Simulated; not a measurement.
# Ru3B2Zr, r2SCAN +U: a self-consistent calculation at fixed positions

Program: an electronic-structure code (development build), plane waves with its own PAW datasets. The cell is a known structure type with other elements put in, then strained and with its atoms displaced. It was generated, and needn't be a real material.

## Input

Lengths are in Å, energies in eV and positions fractional. Keys for the starting density, mixing and convergence are left out.

```yaml
crystal:
  lattice:
    - [5.213606, -0.035169, 0.236918]
    - [-2.637261, 4.618512, -0.205002]
    - [0.131574, -0.055497, 2.830088]
  atoms:
    - { symbol: Ru, position: [0.485296, 0.972844, 0.473986] }
    - { symbol: Ru, position: [0.479503, 0.482732, 0.499498] }
    - { symbol: Ru, position: [0.0128, 0.503781, 0.515884] }
    - { symbol: B, position: [0.32345, 0.668813, 0.016906] }
    - { symbol: B, position: [0.64684, 0.303432, 0.991701] }
    - { symbol: Zr, position: [0.001868, 0.002332, 0.979165] }
kpoints:
  mp_grid: { grid: [4, 4, 6], shift: [0.5, 0.0, 0.0] }
magnetization:
  spin_polarized: false
scf:
  occupations: { method: fermi_dirac }
  lower_state_search: "off"
hamiltonian:
  pseudopotentials: { kind: paw }
  xc: r2scan
  hubbard:
    projectors: all-electron-ortho-atomic
    sites: [{ species: Ru, l: d, u: 2.03, j: 0.89 }]
basis:
  ecutwfc: 500
```

## Result

- Free energy: -22178.1162 eV per cell, -3696.3527 eV per atom (its zero depends on the PAW datasets)
- Energy extrapolated to zero smearing: -22178.0563 eV per cell
- Valence electrons: 66
- k-points at the start of the run: 48
- Spin: not polarised

Electrons near each atom are the smooth valence density's integral over a sphere (radii in Å: Ru 1.40, B 1.15, Zr 1.40). The spheres may overlap, only waves up to 11 Å⁻¹ are summed, and the values aren't ionic charges.

| Atom | Electrons |
|---|---|
| Ru 1 | 16.22 |
| Ru 2 | 15.99 |
| Ru 3 | 16.12 |
| B 4 | 4.05 |
| B 5 | 3.46 |
| Zr 6 | 10.16 |

Eigenvalues of the Hubbard occupation matrices (for one spin):

- Ru 1 4d: 0.63 0.69 0.75 0.77 0.81
- Ru 2 4d: 0.65 0.70 0.74 0.76 0.81
- Ru 3 4d: 0.65 0.70 0.75 0.76 0.80

Long-wave Fourier components of the smooth valence density, as its integral over the cell times exp(-iG·r), in electrons:

| h k l | d, Å | Re | Im |
|---|---|---|---|
| 0 1 0 | 4.598 | -6.06 | 0.82 |
| 1 -1 0 | 4.545 | -6.50 | 2.00 |
| 1 0 0 | 4.504 | -6.28 | -4.16 |
| 0 0 1 | 2.820 | -19.3 | 0.02 |
| 1 -2 0 | 2.653 | -1.10 | 2.55 |
| 1 1 0 | 2.628 | -1.33 | 0.93 |
| 2 -1 0 | 2.598 | -1.24 | 0.22 |
| 1 -1 1 | 2.509 | 11.5 | -0.08 |
| 1 0 1 | 2.458 | 10.9 | 4.89 |
| 0 1 -1 | 2.445 | 11.1 | 0.63 |
| 0 1 1 | 2.365 | 11.3 | -2.06 |
| 1 0 -1 | 2.327 | 10.5 | -0.47 |
| 0 2 0 | 2.299 | 23.8 | 3.26 |
| 1 -1 -1 | 2.297 | 9.83 | -2.08 |

This state isn't known to be the ground state.
